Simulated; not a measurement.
# SnAg2Cl6, r2SCAN: a self-consistent calculation at fixed positions

Program: an electronic-structure code (development build), plane waves with its own PAW datasets. The cell is a known structure type with other elements put in, at an estimated volume. It was generated, and needn't be a real material.

## Input

Lengths are in Å, energies in eV and positions fractional. Keys for the starting density, mixing and convergence are left out.

```yaml
crystal:
  lattice:
    - [0.0, 4.818598, 4.818598]
    - [4.818598, 0.0, 4.818598]
    - [4.818598, 4.818598, 0.0]
  atoms:
    - { symbol: Sn, position: [0.0, 0.0, 0.0] }
    - { symbol: Ag, position: [0.25, 0.25, 0.25] }
    - { symbol: Ag, position: [0.75, 0.75, 0.75] }
    - { symbol: Cl, position: [0.76, 0.24, 0.24] }
    - { symbol: Cl, position: [0.24, 0.76, 0.24] }
    - { symbol: Cl, position: [0.24, 0.76, 0.76] }
    - { symbol: Cl, position: [0.76, 0.24, 0.76] }
    - { symbol: Cl, position: [0.24, 0.24, 0.76] }
    - { symbol: Cl, position: [0.76, 0.76, 0.24] }
kpoints:
  mp_grid: { grid: [3, 3, 3], shift: [0.0, 0.0, 0.0] }
magnetization:
  spin_polarized: false
scf:
  occupations: { method: fermi_dirac }
  lower_state_search: "off"
hamiltonian:
  pseudopotentials: { kind: paw }
  xc: r2scan
basis:
  ecutwfc: 500
```

## Result

- Free energy: -27753.6355 eV per cell, -3083.7373 eV per atom (its zero depends on the PAW datasets)
- Energy extrapolated to zero smearing: -27753.6355 eV per cell
- Valence electrons: 94
- k-points at the start of the run: 4
- Spin: not polarised

Electrons near each atom are the smooth valence density's integral over a sphere (radii in Å: Sn 1.40, Ag 1.40, Cl 1.28). The spheres may overlap, only waves up to 11 Å⁻¹ are summed, and the values aren't ionic charges.

| Atom | Electrons |
|---|---|
| Sn 1 | 12.72 |
| Ag 2 | 17.62 |
| Ag 3 | 17.62 |
| Cl 4 | 6.29 |
| Cl 5 | 6.29 |
| Cl 6 | 6.29 |
| Cl 7 | 6.29 |
| Cl 8 | 6.29 |
| Cl 9 | 6.29 |

Long-wave Fourier components of the smooth valence density, as its integral over the cell times exp(-iG·r), in electrons:

| h k l | d, Å | Re | Im |
|---|---|---|---|
| 0 0 1 | 5.564 | 13.6 | 0.00 |
| 0 1 0 | 5.564 | 13.6 | 0.00 |
| 1 0 0 | 5.564 | 13.6 | 0.00 |
| 1 1 1 | 5.564 | 13.6 | 0.00 |
| 0 1 1 | 4.819 | -10.1 | 0.00 |
| 1 0 1 | 4.819 | -10.1 | 0.00 |
| 1 1 0 | 4.819 | -10.1 | 0.00 |
| 0 1 -1 | 3.407 | 28.0 | 0.00 |
| 1 0 -1 | 3.407 | 28.0 | 0.00 |
| 1 1 2 | 3.407 | 28.0 | 0.00 |
| 1 2 1 | 3.407 | 28.0 | 0.00 |
| 1 -1 0 | 3.407 | 28.0 | 0.00 |
| 2 1 1 | 3.407 | 28.0 | 0.00 |
| 0 1 2 | 2.906 | 7.42 | 0.00 |

This state isn't known to be the ground state.
